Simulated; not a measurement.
# Cs3Cl6Sc, a composed functional: a self-consistent calculation at fixed positions

Program: an electronic-structure code (development build), plane waves with its own PAW datasets. The cell is a known structure type with other elements put in, then strained and with its atoms displaced. It was generated, and needn't be a real material.

## Input

Lengths are in Å, energies in eV and positions fractional. Keys for the starting density, mixing and convergence are left out.

```yaml
crystal:
  lattice:
    - [-0.05531, 5.674272, 5.643777]
    - [5.444432, 0.020834, 5.567633]
    - [5.462065, 5.615761, 0.003201]
  atoms:
    - { symbol: Cs, position: [0.23822, 0.251553, 0.234374] }
    - { symbol: Cs, position: [0.773237, 0.733723, 0.740021] }
    - { symbol: Cs, position: [0.516327, 0.491675, 0.500955] }
    - { symbol: Cl, position: [0.22929, 0.778928, 0.765774] }
    - { symbol: Cl, position: [0.772113, 0.214799, 0.778502] }
    - { symbol: Cl, position: [0.769471, 0.243249, 0.220608] }
    - { symbol: Cl, position: [0.21579, 0.773666, 0.233251] }
    - { symbol: Cl, position: [0.770642, 0.773199, 0.231347] }
    - { symbol: Cl, position: [0.226503, 0.225124, 0.768204] }
    - { symbol: Sc, position: [0.000728, 0.008681, 0.997078] }
kpoints:
  mp_grid: { grid: [3, 3, 3], shift: [0.5, 0.0, 0.5] }
magnetization:
  spin_polarized: false
scf:
  occupations: { method: fermi_dirac }
  lower_state_search: "off"
hamiltonian:
  pseudopotentials: { kind: paw }
  xc: { exchange: { pbe: 0.15, rpbe: 0.85 }, correlation: lyp }
basis:
  ecutwfc: 420
```

## Result

- Free energy: -25688.1357 eV per cell, -2568.8136 eV per atom (its zero depends on the PAW datasets)
- Energy extrapolated to zero smearing: -25688.1357 eV per cell
- Valence electrons: 80
- k-points at the start of the run: 14
- Spin: not polarised

Electrons near each atom are the smooth valence density's integral over a sphere (radii in Å: Cs 1.40, Cl 1.28, Sc 1.40). The spheres may overlap, only waves up to 11 Å⁻¹ are summed, and the values aren't ionic charges.

| Atom | Electrons |
|---|---|
| Cs 1 | 6.66 |
| Cs 2 | 6.66 |
| Cs 3 | 6.79 |
| Cl 4 | 6.26 |
| Cl 5 | 6.26 |
| Cl 6 | 6.27 |
| Cl 7 | 6.24 |
| Cl 8 | 6.25 |
| Cl 9 | 6.26 |
| Sc 10 | 9.47 |

Long-wave Fourier components of the smooth valence density, as its integral over the cell times exp(-iG·r), in electrons:

| h k l | d, Å | Re | Im |
|---|---|---|---|
| 1 0 0 | 6.507 | 9.37 | 0.71 |
| 1 1 1 | 6.420 | 6.80 | 0.01 |
| 0 0 1 | 6.418 | 7.55 | 0.22 |
| 0 1 0 | 6.390 | 7.14 | -0.84 |
| 1 0 1 | 5.634 | 15.1 | -0.45 |
| 1 1 0 | 5.603 | 14.9 | -1.03 |
| 0 1 1 | 5.481 | 14.8 | -1.21 |
| 2 1 1 | 4.001 | 12.5 | -1.70 |
| 0 1 -1 | 3.945 | 12.4 | -2.37 |
| 1 0 -1 | 3.944 | 12.1 | -0.67 |
| 1 -1 0 | 3.942 | 12.3 | -1.75 |
| 1 1 2 | 3.916 | 12.1 | 1.06 |
| 1 2 1 | 3.893 | 12.1 | 1.87 |
| 2 0 1 | 3.411 | -0.40 | 0.76 |

This state isn't known to be the ground state.
